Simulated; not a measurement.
# O2NaCu, PBE: a self-consistent calculation at fixed positions

Program: an electronic-structure code (development build), plane waves with its own PAW datasets. The cell is strained, with displaced atoms. It was generated, and needn't be a real material.

## Input

Lengths are in Å, energies in eV and positions fractional. Keys for the starting density, mixing and convergence are left out.

```yaml
crystal:
  lattice:
    - [2.716453, -0.009092, 0.012196]
    - [1.340514, 5.188848, 0.014606]
    - [1.370974, -0.03262, 3.142986]
  atoms:
    - { symbol: O, position: [0.467131, 0.229564, 0.908475] }
    - { symbol: O, position: [0.579323, 0.771104, 0.090209] }
    - { symbol: Na, position: [0.020354, 0.499252, 0.493435] }
    - { symbol: Cu, position: [0.00121, 0.00676, 0.003684], spin: 1, spin_axis: [1.0, 0.0, 0.0] }
kpoints:
  mp_grid: { grid: [7, 4, 6], shift: [0.0, 0.0, 0.5] }
magnetization:
  noncollinear: true
  spin_orbit: false
  spin_spiral: { q: [-0.295, 0.411, -0.394] }
scf:
  occupations: { method: fermi_dirac }
hamiltonian:
  pseudopotentials: { kind: paw }
  xc: pbe
basis:
  ecutwfc: 420
```

## Result

- Free energy: -9245.3203 eV per cell, -2311.3301 eV per atom (its zero depends on the PAW datasets)
- Energy extrapolated to zero smearing: -9245.3164 eV per cell
- Valence electrons: 40
- k-points at the start of the run: 84
- Spin: spinor wavefunctions, with every site's spin moment under 0.01 μB

Electrons near each atom are the smooth valence density's integral over a sphere (radii in Å: O 0.95, Na 1.40, Cu 1.40). The spheres may overlap, only waves up to 11 Å⁻¹ are summed, and the values aren't ionic charges.

| Atom | Electrons |
|---|---|
| O 1 | 5.69 |
| O 2 | 5.65 |
| Na 3 | 8.52 |
| Cu 4 | 19.92 |

Long-wave Fourier components of the smooth valence density, as its integral over the cell times exp(-iG·r), in electrons:

| h k l | d, Å | Re | Im |
|---|---|---|---|
| 0 1 0 | 5.193 | 10.5 | -0.75 |
| 0 0 1 | 3.137 | 15.5 | -0.58 |
| 0 1 -1 | 2.694 | 16.4 | -0.48 |
| 0 1 1 | 2.676 | 25.1 | -0.60 |
| 0 2 0 | 2.597 | 11.8 | -1.05 |
| 1 0 1 | 2.436 | 2.36 | 0.77 |
| 1 1 1 | 2.426 | 12.4 | -0.49 |
| 1 0 0 | 2.419 | 11.9 | 0.17 |
| 1 1 0 | 2.415 | 3.43 | 0.62 |
| 1 -1 1 | 2.036 | 21.3 | -0.99 |
| 1 -1 0 | 2.022 | 7.47 | 0.90 |
| 1 2 1 | 2.018 | 8.30 | -1.25 |
| 1 2 0 | 2.016 | 21.7 | -2.45 |
| 0 2 -1 | 2.007 | 0.30 | -0.48 |

This state isn't known to be the ground state.
